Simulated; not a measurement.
# O3PbTi, BLYP: a self-consistent calculation at fixed positions

Program: an electronic-structure code (development build), plane waves with its own PAW datasets. The cell is strained, with displaced atoms. It was generated, and needn't be a real material.

## Input

Lengths are in Å, energies in eV and positions fractional. Keys for the starting density, mixing and convergence are left out.

```yaml
crystal:
  lattice:
    - [3.9569248, 0.01619954, 0.04622391]
    - [0.01619954, 3.86661512, 0.03582557]
    - [0.04895787, 0.03794451, 4.1372139]
  atoms:
    - { symbol: O, position: [0.49766461, 0.00465364, 0.61996879] }
    - { symbol: O, position: [0.01623403, 0.49244982, 0.57820957] }
    - { symbol: O, position: [0.48752125, 0.50266366, 0.15010574] }
    - { symbol: Pb, position: [0.99682354, 0.99784676, 0.98050552] }
    - { symbol: Ti, position: [0.48964517, 0.50173546, 0.54093462] }
kpoints:
  mp_grid: { grid: [5, 5, 4], shift: [0.5, 0.5, 0.0] }
magnetization:
  spin_polarized: false
scf:
  occupations: { method: fermi_dirac, width: 0.0257 }
  lower_state_search: "off"
hamiltonian:
  pseudopotentials: { kind: paw }
  xc: blyp
basis:
  ecutwfc: 420
```

## Result

- Free energy: -16152.4505 eV per cell, -3230.4901 eV per atom (its zero depends on the PAW datasets)
- Energy extrapolated to zero smearing: -16152.4505 eV per cell
- Valence electrons: 44
- k-points at the start of the run: 51
- Spin: not polarised

Electrons near each atom are the smooth valence density's integral over a sphere (radii in Å: O 0.95, Pb 1.40, Ti 1.40). The spheres may overlap, only waves up to 11 Å⁻¹ are summed, and the values aren't ionic charges.

| Atom | Electrons |
|---|---|
| O 1 | 5.75 |
| O 2 | 5.73 |
| O 3 | 5.83 |
| Pb 4 | 11.85 |
| Ti 5 | 12.71 |

Long-wave Fourier components of the smooth valence density, as the integral over the cell of the density times exp(-iG·r), in electrons:

| h k l | d, Å | Re | Im |
|---|---|---|---|
| 0 0 1 | 4.136 | -4.36 | 5.18 |
| 1 0 0 | 3.956 | -4.38 | -1.39 |
| 0 1 0 | 3.866 | -4.37 | -0.09 |
| 1 0 1 | 2.893 | 10.8 | 2.54 |
| 0 1 1 | 2.850 | 12.1 | 3.91 |
| 1 0 -1 | 2.826 | 10.3 | -0.84 |
| 0 1 -1 | 2.799 | 11.4 | -3.17 |
| 1 1 0 | 2.776 | 9.30 | 1.18 |
| 1 -1 0 | 2.754 | 9.25 | 1.43 |
| 1 1 1 | 2.337 | 7.94 | -5.39 |
| 1 -1 1 | 2.296 | 7.79 | -5.61 |
| 1 -1 -1 | 2.289 | 7.74 | 4.50 |
| 1 1 -1 | 2.274 | 7.76 | 4.83 |
| 0 0 2 | 2.068 | 9.69 | -10.3 |

This state isn't known to be the ground state.
